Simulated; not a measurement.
# CaTiO3, a composed functional: a self-consistent calculation at fixed positions

Program: an electronic-structure code (development build), plane waves with its own PAW datasets. The cell is a known structure type with other elements put in, then strained and with its atoms displaced. It was generated, and needn't be a real material.

## Input

Lengths are in Å, energies in eV and positions fractional. Keys for the starting density, mixing and convergence are left out.

```yaml
crystal:
  lattice:
    - [2.57223, 2.64069, 0.03223]
    - [2.582453, -2.650791, -0.034576]
    - [0.001671, -0.047023, -3.6805]
  atoms:
    - { symbol: Ca, position: [0.526065, 0.49232, 0.006397] }
    - { symbol: Ti, position: [0.016786, 0.029504, 0.503718], spin: 1.0 }
    - { symbol: O, position: [0.002692, 0.983573, 0.043644] }
    - { symbol: O, position: [0.497591, 0.035002, 0.534257] }
    - { symbol: O, position: [0.018474, 0.52627, 0.487276] }
kpoints:
  mp_grid: { grid: [3, 3, 3], shift: [0, 0, 0] }
magnetization:
  spin_polarized: true
scf:
  occupations: { method: fermi_dirac }
hamiltonian:
  pseudopotentials: { kind: paw }
  xc:
    exchange: hjs_pbesol
    correlation: pbesol
    exx: { coeff: 0.342, omega: 0.215 }
basis:
  ecutwfc: 420
```

## Result

The hybrid ran on the mesh above. Its free energy and density were then corrected to a 5×5×5 mesh, by adding the change that a PBEsol run showed between the two meshes.

- Free energy: -5985.5861 eV per cell, -1197.1172 eV per atom (its zero depends on the PAW datasets)
- Valence electrons: 40
- k-points at the start of the run: 14
- Spin: collinear, with every site's spin moment under 0.01 μB

Electrons near each atom are the smooth valence density's integral over a sphere (radii in Å: Ca 1.40, Ti 1.40, O 0.95). The spheres may overlap, only waves up to 11 Å⁻¹ are summed, and the values aren't ionic charges.

| Atom | Electrons |
|---|---|
| Ca 1 | 8.47 |
| Ti 2 | 13.45 |
| O 3 | 5.93 |
| O 4 | 5.92 |
| O 5 | 5.90 |

Long-wave Fourier components of the smooth valence density, as the integral over the cell of the density times exp(-iG·r), in electrons:

| h k l | d, Å | Re | Im |
|---|---|---|---|
| 0 1 0 | 3.699 | 6.55 | -1.61 |
| 1 0 0 | 3.685 | 6.77 | -0.55 |
| 0 0 1 | 3.680 | -6.84 | -0.78 |
| 1 -1 0 | 2.645 | 7.18 | -2.23 |
| 0 1 1 | 2.633 | -6.74 | 1.97 |
| 1 0 -1 | 2.626 | -7.30 | 3.99 |
| 0 1 -1 | 2.585 | -7.38 | 1.14 |
| 1 0 1 | 2.582 | -7.15 | -0.05 |
| 1 1 0 | 2.577 | 6.98 | -0.05 |
| 1 -1 -1 | 2.174 | 8.66 | 0.72 |
| 1 -1 1 | 2.122 | 8.40 | -2.05 |
| 1 1 1 | 2.112 | 8.51 | -1.67 |
| 1 1 -1 | 2.110 | 8.46 | 1.12 |
| 0 2 0 | 1.849 | 14.9 | -2.74 |

This state isn't known to be the ground state. A hybrid can settle in a wrong state on a partly filled d or f shell, so these values are doubtful.
